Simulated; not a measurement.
# Er2As2, PBE: a self-consistent calculation at fixed positions

Program: an electronic-structure code (development build), plane waves with its own PAW datasets. The cell is a known structure type with other elements put in, at an estimated volume. It was generated, and needn't be a real material.

## Input

Lengths are in Å, energies in eV and positions fractional. Keys for the starting density, mixing and convergence are left out.

```yaml
crystal:
  lattice:
    - [2.84949136, 2.84949136, 0.0]
    - [-2.84949136, 2.84949136, 0.0]
    - [0.0, 0.0, 5.69898272]
  symmetry: { detect: false, time_reversal: true }
  atoms:
    - { symbol: Er, position: [0.0, 0.0, 0.0], spin: 3.0 }
    - { symbol: Er, position: [0.5, 0.5, 0.5], spin: -3.0 }
    - { symbol: As, position: [0.0, 0.0, 0.5] }
    - { symbol: As, position: [0.5, 0.5, 0.0] }
kpoints:
  mp_grid: { grid: [5, 5, 3], shift: [0.0, 0.0, 0.0] }
magnetization:
  spin_polarized: true
scf:
  occupations: { method: fermi_dirac, width: 0.0349 }
  lower_state_search: "off"
hamiltonian:
  pseudopotentials: { kind: paw }
  xc: pbe
basis:
  ecutwfc: 420
```

## Result

- Free energy: -33892.0354 eV per cell, -8473.0089 eV per atom (its zero depends on the PAW datasets)
- Energy extrapolated to zero smearing: -33892.0222 eV per cell
- Valence electrons: 74
- k-points at the start of the run: 38
- Spin: collinear
- Total spin moment of the cell: about 0.0 μB

Electrons near each atom are the smooth valence density's integral over a sphere (radii in Å: Er 1.40, As 1.40). The spheres may overlap, only waves up to 11 Å⁻¹ are summed, and the values aren't ionic charges. The spin moments are the program's own, from other spheres that don't overlap.

| Atom | Electrons | Spin moment, μB |
|---|---|---|
| Er 1 | 19.91 | 2.71 |
| Er 2 | 19.91 | -2.71 |
| As 3 | 14.27 | 0.01 |
| As 4 | 14.27 | -0.01 |

Long-wave Fourier components of the smooth valence density, as its integral over the cell times exp(-iG·r), in electrons:

| h k l | d, Å | Re | Im |
|---|---|---|---|
| 0 1 1 | 3.290 | 9.07 | 0.00 |
| 0 1 -1 | 3.290 | 9.06 | 0.00 |
| 1 0 1 | 3.290 | 9.07 | 0.00 |
| 1 0 -1 | 3.290 | 9.07 | 0.00 |
| 0 0 2 | 2.849 | 47.4 | 0.00 |
| 1 1 0 | 2.849 | 47.4 | 0.00 |
| 1 -1 0 | 2.849 | 47.4 | 0.00 |
| 0 2 0 | 2.015 | 34.8 | 0.00 |
| 1 1 2 | 2.015 | 34.8 | 0.00 |
| 1 1 -2 | 2.015 | 34.8 | 0.00 |
| 1 -1 2 | 2.015 | 34.8 | 0.00 |
| 1 -1 -2 | 2.015 | 34.8 | 0.00 |
| 2 0 0 | 2.015 | 34.8 | 0.00 |
| 0 1 3 | 1.718 | 4.73 | 0.00 |

This state isn't known to be the ground state. An open f shell has many self-consistent states, and a run often ends in a higher one.
